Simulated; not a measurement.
# Na4C4F8, r2SCAN: a self-consistent calculation at fixed positions

Program: an electronic-structure code (development build), plane waves with its own PAW datasets. The cell is a known structure type with other elements put in, at an estimated volume. It was generated, and needn't be a real material.

## Input

Lengths are in Å, energies in eV and positions fractional. Keys for the starting density, mixing and convergence are left out.

```yaml
crystal:
  lattice:
    - [3.634872, 0.0, 0.0]
    - [0.0, 5.487172, 0.0]
    - [-0.587593, 0.0, 10.863956]
  atoms:
    - { symbol: Na, position: [0.30441, 0.0586, 0.35424] }
    - { symbol: Na, position: [0.69559, 0.5586, 0.14576] }
    - { symbol: Na, position: [0.69559, 0.9414, 0.64576] }
    - { symbol: Na, position: [0.30441, 0.4414, 0.85424] }
    - { symbol: C, position: [0.115, 0.0403, 0.06361] }
    - { symbol: C, position: [0.885, 0.5403, 0.43639] }
    - { symbol: C, position: [0.885, 0.9597, 0.93639] }
    - { symbol: C, position: [0.115, 0.4597, 0.56361] }
    - { symbol: F, position: [0.1595, 0.88059, 0.15156] }
    - { symbol: F, position: [0.8405, 0.38059, 0.34844] }
    - { symbol: F, position: [0.8405, 0.11941, 0.84844] }
    - { symbol: F, position: [0.1595, 0.61941, 0.65156] }
    - { symbol: F, position: [0.229, 0.26611, 0.06872] }
    - { symbol: F, position: [0.771, 0.76611, 0.43128] }
    - { symbol: F, position: [0.771, 0.73389, 0.93128] }
    - { symbol: F, position: [0.229, 0.23389, 0.56872] }
kpoints:
  mp_grid: { grid: [5, 4, 2], shift: [0.0, 0.5, 0.0] }
magnetization:
  spin_polarized: false
scf:
  occupations: { method: fermi_dirac, width: 0.1479 }
  lower_state_search: "off"
hamiltonian:
  pseudopotentials: { kind: paw }
  xc: r2scan
basis:
  ecutwfc: 500
```

## Result

- Free energy: -13421.6431 eV per cell, -838.8527 eV per atom (its zero depends on the PAW datasets)
- Energy extrapolated to zero smearing: -13421.4153 eV per cell
- Valence electrons: 108
- k-points at the start of the run: 12
- Spin: not polarised

Electrons near each atom are the smooth valence density's integral over a sphere (radii in Å: Na 1.40, C 1.06, F 0.96). The spheres may overlap, only waves up to 11 Å⁻¹ are summed, and the values aren't ionic charges.

| Atom | Electrons |
|---|---|
| Na 1 | 8.27 |
| Na 2 | 8.27 |
| Na 3 | 8.27 |
| Na 4 | 8.27 |
| C 5 | 5.25 |
| C 6 | 5.25 |
| C 7 | 5.25 |
| C 8 | 5.25 |
| F 9 | 6.93 |
| F 10 | 6.93 |
| F 11 | 6.93 |
| F 12 | 6.93 |
| F 13 | 6.92 |
| F 14 | 6.92 |
| F 15 | 6.92 |
| F 16 | 6.92 |

Long-wave Fourier components of the smooth valence density, as its integral over the cell times exp(-iG·r), in electrons:

| h k l | d, Å | Re | Im |
|---|---|---|---|
| 0 0 2 | 5.432 | 9.23 | 0.00 |
| 0 1 1 | 4.898 | 2.08 | 0.00 |
| 0 1 -1 | 4.898 | 2.08 | 0.00 |
| 0 1 2 | 3.860 | 5.42 | 0.00 |
| 0 1 -2 | 3.860 | -5.42 | 0.00 |
| 1 0 0 | 3.630 | 13.7 | 0.00 |
| 1 0 -2 | 3.096 | 17.9 | 0.00 |
| 1 1 0 | 3.027 | -19.0 | 0.00 |
| 1 -1 0 | 3.027 | 19.0 | 0.00 |
| 0 1 3 | 3.022 | 10.9 | 0.00 |
| 0 1 -3 | 3.022 | 10.9 | 0.00 |
| 1 1 -1 | 2.951 | 45.2 | 0.00 |
| 1 -1 -1 | 2.951 | 45.2 | 0.00 |
| 1 0 2 | 2.945 | -7.62 | 0.00 |

This state isn't known to be the ground state.
